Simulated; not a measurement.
# F6PdZn, PBE0: a self-consistent calculation at fixed positions

Program: an electronic-structure code (development build), plane waves with its own PAW datasets. The cell is strained, with displaced atoms. It was generated, and needn't be a real material.

## Input

Lengths are in Å, energies in eV and positions fractional. Keys for the starting density, mixing and convergence are left out.

```yaml
crystal:
  lattice:
    - [2.474584, 4.387465, -0.046372]
    - [-2.580051, 4.448356, -0.019271]
    - [0.010172, -2.980212, 4.638929]
  atoms:
    - { symbol: F, position: [0.199612, 0.65966, 0.769045] }
    - { symbol: F, position: [0.917144, 0.228429, 0.761536] }
    - { symbol: F, position: [0.633459, 0.858657, 0.747409] }
    - { symbol: F, position: [0.737301, 0.35307, 0.199894] }
    - { symbol: F, position: [0.081002, 0.761536, 0.214666] }
    - { symbol: F, position: [0.378751, 0.09519, 0.229863] }
    - { symbol: Pd, position: [0.995471, 0.952708, 0.970484] }
    - { symbol: Zn, position: [0.50443, 0.496085, 0.477505] }
kpoints:
  mp_grid: { grid: [3, 3, 2], shift: [0, 0, 0] }
magnetization:
  spin_polarized: false
scf:
  occupations: { method: fermi_dirac, width: 0.0376 }
hamiltonian:
  pseudopotentials: { kind: paw }
  xc: pbe0
basis:
  ecutwfc: 420
```

## Result

The hybrid ran on the mesh above. Its free energy and density were then corrected to a 5×4×4 mesh, by adding the change that a PBE run showed between the two meshes.

- Free energy: -15137.4500 eV per cell, -1892.1813 eV per atom (its zero depends on the PAW datasets)
- Valence electrons: 72
- k-points at the start of the run: 10
- Spin: not polarised

Electrons near each atom are the smooth valence density's integral over a sphere (radii in Å: F 0.96, Pd 1.40, Zn 1.40). The spheres may overlap, only waves up to 11 Å⁻¹ are summed, and the values aren't ionic charges.

| Atom | Electrons |
|---|---|
| F 1 | 7.07 |
| F 2 | 6.70 |
| F 3 | 6.82 |
| F 4 | 6.76 |
| F 5 | 6.80 |
| F 6 | 6.70 |
| Pd 7 | 19.29 |
| Zn 8 | 11.17 |

Long-wave Fourier components of the smooth valence density, as its integral over the cell times exp(-iG·r), in electrons:

| h k l | d, Å | Re | Im |
|---|---|---|---|
| 0 0 1 | 4.617 | 9.63 | 1.59 |
| 1 1 -1 | 4.226 | 5.27 | 4.23 |
| 0 1 0 | 4.224 | 6.86 | 5.26 |
| 1 0 0 | 4.123 | 7.69 | 1.43 |
| 0 1 -1 | 3.730 | 26.8 | 0.36 |
| 1 0 -1 | 3.707 | 25.8 | -6.14 |
| 1 1 0 | 3.698 | 25.1 | 4.38 |
| 1 1 -2 | 2.745 | 16.1 | -2.02 |
| 0 1 1 | 2.731 | 11.3 | 5.31 |
| 1 0 1 | 2.685 | 16.2 | 5.51 |
| 1 2 -1 | 2.571 | 2.59 | 2.10 |
| 1 -1 0 | 2.527 | 4.38 | -4.91 |
| 2 1 -1 | 2.518 | 2.66 | -0.81 |
| 1 0 -2 | 2.353 | -2.67 | -1.15 |

This state isn't known to be the ground state.
